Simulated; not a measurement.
# Li4N4O12, PBE: a self-consistent calculation at fixed positions

Program: an electronic-structure code (development build), plane waves with its own PAW datasets. The cell is a slab in vacuum. It was generated, and needn't be a real material.

## Input

Lengths are in Å, energies in eV and positions fractional. Keys for the starting density, mixing and convergence are left out.

```yaml
crystal:
  lattice:
    - [5.891798, 0.0, 0.0]
    - [1.956808, 4.401399, 0.0]
    - [0.0, 0.0, 24.22473495]
  atoms:
    - { symbol: Li, position: [0.167541, 0.371715, 0.47392872] }
    - { symbol: Li, position: [0.372056, 0.778007, 0.64911897] }
    - { symbol: Li, position: [0.575919, 0.652027, 0.38727346] }
    - { symbol: Li, position: [0.728512, 0.102883, 0.56461859] }
    - { symbol: "N", position: [0.850161, 0.991987, 0.43497458] }
    - { symbol: "N", position: [0.10817, 0.336259, 0.5974972] }
    - { symbol: "N", position: [0.276464, 0.342824, 0.35147525] }
    - { symbol: "N", position: [0.488932, 0.714377, 0.52272965] }
    - { symbol: O, position: [0.847756, 0.476699, 0.4374654] }
    - { symbol: O, position: [0.079474, 0.869782, 0.59210535] }
    - { symbol: O, position: [0.808619, 0.279718, 0.35193526] }
    - { symbol: O, position: [0.989289, 0.648057, 0.52403963] }
    - { symbol: O, position: [0.762492, 0.786619, 0.35088103] }
    - { symbol: O, position: [0.995857, 0.180518, 0.5155695] }
    - { symbol: O, position: [0.271858, 0.797744, 0.35260376] }
    - { symbol: O, position: [0.510394, 0.19801, 0.51834561] }
    - { symbol: O, position: [0.353543, 2.6e-05, 0.43763083] }
    - { symbol: O, position: [0.589209, 0.358348, 0.60191078] }
    - { symbol: O, position: [0.346922, 0.49791, 0.44371903] }
    - { symbol: O, position: [0.57068, 0.882993, 0.59132291] }
kpoints:
  mp_grid: { grid: [4, 4, 1], shift: [0.0, 0.5, 0.0] }
magnetization:
  spin_polarized: false
scf:
  occupations: { method: methfessel_paxton, width: 0.1657 }
  lower_state_search: "off"
hamiltonian:
  pseudopotentials: { kind: paw }
  xc: pbe
efield:
  axis: 3
  dipole_correction: true
basis:
  ecutwfc: 420
```

## Result

- Free energy: -9095.7571 eV per cell, -454.7879 eV per atom (its zero depends on the PAW datasets)
- Energy extrapolated to zero smearing: -9095.7568 eV per cell
- Valence electrons: 104
- k-points at the start of the run: 8
- Spin: not polarised

Electrons near each atom are the smooth valence density's integral over a sphere (radii in Å: Li 1.40, N 1.02, O 0.95). The spheres may overlap, only waves up to 11 Å⁻¹ are summed, and the values aren't ionic charges.

| Atom | Electrons |
|---|---|
| Li 1 | 5.60 |
| Li 2 | 2.71 |
| Li 3 | 4.65 |
| Li 4 | 6.62 |
| N 5 | 3.89 |
| N 6 | 3.98 |
| N 7 | 3.89 |
| N 8 | 3.93 |
| O 9 | 5.19 |
| O 10 | 5.23 |
| O 11 | 5.10 |
| O 12 | 5.17 |
| O 13 | 5.15 |
| O 14 | 5.17 |
| O 15 | 5.14 |
| O 16 | 5.22 |
| O 17 | 5.18 |
| O 18 | 5.34 |
| O 19 | 5.23 |
| O 20 | 5.27 |

Long-wave Fourier components of the smooth valence density, as the integral over the cell of the density times exp(-iG·r), in electrons:

| h k l | d, Å | Re | Im |
|---|---|---|---|
| 0 0 1 | 24.225 | -86.1 | -10.1 |
| 0 0 2 | 12.112 | 43.9 | 9.46 |
| 0 0 3 | 8.075 | -2.92 | 2.10 |
| 0 0 4 | 6.056 | -16.9 | -13.9 |
| 1 0 0 | 5.384 | -2.96 | 0.40 |
| 1 0 1 | 5.255 | 3.08 | -1.69 |
| 1 0 -1 | 5.255 | 0.70 | 1.52 |
| 1 0 2 | 4.920 | 0.19 | 1.05 |
| 1 0 -2 | 4.920 | 1.28 | -2.53 |
| 0 0 5 | 4.845 | 13.7 | 14.5 |
| 1 0 3 | 4.479 | -5.71 | 1.42 |
| 1 0 -3 | 4.479 | -1.33 | 2.15 |
| 0 1 0 | 4.401 | -0.39 | 0.12 |
| 1 1 0 | 4.392 | 1.29 | -2.15 |

This state isn't known to be the ground state.
